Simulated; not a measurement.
# Tb2O4, r2SCAN +U: a self-consistent calculation at fixed positions

Program: an electronic-structure code (development build), plane waves with its own PAW datasets. The cell is a known structure type with other elements put in, at an estimated volume. It was generated, and needn't be a real material.

## Input

Lengths are in Å, energies in eV and positions fractional. Keys for the starting density, mixing and convergence are left out.

```yaml
crystal:
  lattice:
    - [2.59793258, 2.59793258, 0.0]
    - [-2.59793258, 2.59793258, 0.0]
    - [0.0, 0.0, 5.19586515]
  atoms:
    - { symbol: Tb, position: [0.0, 0.0, 0.0], spin: 7.0 }
    - { symbol: Tb, position: [0.5, 0.5, 0.5], spin: -7.0 }
    - { symbol: O, position: [0.5, 0.0, 0.25] }
    - { symbol: O, position: [0.0, 0.5, 0.75] }
    - { symbol: O, position: [0.5, 0.0, 0.75] }
    - { symbol: O, position: [0.0, 0.5, 0.25] }
kpoints:
  mp_grid: { grid: [5, 5, 4], shift: [0.5, 0.5, 0.5] }
magnetization:
  spin_polarized: true
scf:
  occupations: { method: gaussian, width: 0.0648 }
hamiltonian:
  pseudopotentials: { kind: paw }
  xc: r2scan
  hubbard:
    projectors: all-electron-ortho-atomic
    sites: [{ species: Tb, l: f, u_eff: 3.37 }]
basis:
  ecutwfc: 500
```

## Result

- Free energy: -22196.1525 eV per cell, -3699.3587 eV per atom (its zero depends on the PAW datasets)
- Energy extrapolated to zero smearing: -22196.1525 eV per cell
- Valence electrons: 62
- k-points at the start of the run: 12
- Spin: collinear
- Total spin moment of the cell: about 0.0 μB

Electrons near each atom are the smooth valence density's integral over a sphere (radii in Å: Tb 1.40, O 0.95). The spheres may overlap, only waves up to 11 Å⁻¹ are summed, and the values aren't ionic charges. The spin moments are the program's own, from other spheres that don't overlap.

| Atom | Electrons | Spin moment, μB |
|---|---|---|
| Tb 1 | 16.84 | 6.54 |
| Tb 2 | 16.84 | -6.54 |
| O 3 | 5.80 | 0.00 |
| O 4 | 5.80 | 0.00 |
| O 5 | 5.80 | 0.00 |
| O 6 | 5.80 | 0.00 |

Long-wave Fourier components of the smooth valence density, as its integral over the cell times exp(-iG·r), in electrons:

| h k l | d, Å | Re | Im |
|---|---|---|---|
| 0 1 1 | 3.000 | 22.7 | 0.00 |
| 0 1 -1 | 3.000 | 22.7 | 0.00 |
| 1 0 1 | 3.000 | 22.7 | 0.00 |
| 1 0 -1 | 3.000 | 22.7 | 0.00 |
| 1 1 0 | 2.598 | 3.50 | 0.00 |
| 1 -1 0 | 2.598 | 3.50 | 0.00 |
| 0 0 2 | 2.598 | 3.50 | 0.00 |
| 0 2 0 | 1.837 | 23.8 | 0.00 |
| 2 0 0 | 1.837 | 23.8 | 0.00 |
| 1 1 2 | 1.837 | 23.8 | 0.00 |
| 1 1 -2 | 1.837 | 23.8 | 0.00 |
| 1 -1 2 | 1.837 | 23.8 | 0.00 |
| 1 -1 -2 | 1.837 | 23.8 | 0.00 |
| 1 2 1 | 1.567 | 9.75 | 0.00 |

This state isn't known to be the ground state. An open f shell has many self-consistent states, and a run often ends in a higher one.
